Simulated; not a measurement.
# Bi2, r2SCAN: a self-consistent calculation at fixed positions

Program: an electronic-structure code (development build), plane waves with its own PAW datasets. The cell matches entry 9017495 of the Crystallography Open Database, at 1.041 times its volume per atom.

## Input

Lengths are in Å, energies in eV and positions fractional. Keys for the starting density, mixing and convergence are left out.

```yaml
crystal:
  lattice:
    - [4.59726027, 0.0, 0.0]
    - [-2.29863013, 3.98134206, 0.0]
    - [0.0, 0.0, 5.26919591]
  atoms:
    - { symbol: Bi, position: [0.33333, 0.66667, 0.25] }
    - { symbol: Bi, position: [0.66666, 0.33333, 0.75] }
kpoints:
  mp_grid: { grid: [5, 5, 4], shift: [0.0, 0.0, 0.0] }
magnetization:
  spin_polarized: false
scf:
  occupations: { method: fermi_dirac }
  lower_state_search: "off"
hamiltonian:
  pseudopotentials: { kind: paw }
  xc: r2scan
basis:
  ecutwfc: 500
```

## Result

- Free energy: -24820.6281 eV per cell, -12410.3140 eV per atom (its zero depends on the PAW datasets)
- Energy extrapolated to zero smearing: -24820.6012 eV per cell
- Valence electrons: 30
- k-points at the start of the run: 15
- Spin: not polarised

Electrons near each atom are the smooth valence density's integral over a sphere (radii in Å: Bi 1.40). The spheres may overlap, only waves up to 11 Å⁻¹ are summed, and the values aren't ionic charges.

| Atom | Electrons |
|---|---|
| Bi 1 | 12.60 |
| Bi 2 | 12.60 |

Long-wave Fourier components of the smooth valence density, as its integral over the cell times exp(-iG·r), in electrons:

| h k l | d, Å | Re | Im |
|---|---|---|---|
| 0 1 0 | 3.981 | -10.0 | 0.00 |
| 1 0 0 | 3.981 | -10.0 | 0.00 |
| 1 -1 0 | 3.981 | -10.0 | 0.00 |
| 1 -1 1 | 3.176 | 14.3 | 0.00 |
| 1 -1 -1 | 3.176 | -14.3 | 0.00 |
| 0 1 1 | 3.176 | 14.3 | 0.00 |
| 0 1 -1 | 3.176 | -14.3 | 0.00 |
| 1 0 1 | 3.176 | -14.3 | 0.00 |
| 1 0 -1 | 3.176 | 14.3 | 0.00 |
| 0 0 2 | 2.635 | -13.4 | 0.00 |
| 2 -1 0 | 2.299 | 11.1 | 0.00 |
| 1 1 0 | 2.299 | 11.1 | 0.00 |
| 1 -2 0 | 2.299 | 11.1 | 0.00 |
| 0 1 2 | 2.197 | 5.22 | 0.00 |

This state isn't known to be the ground state.
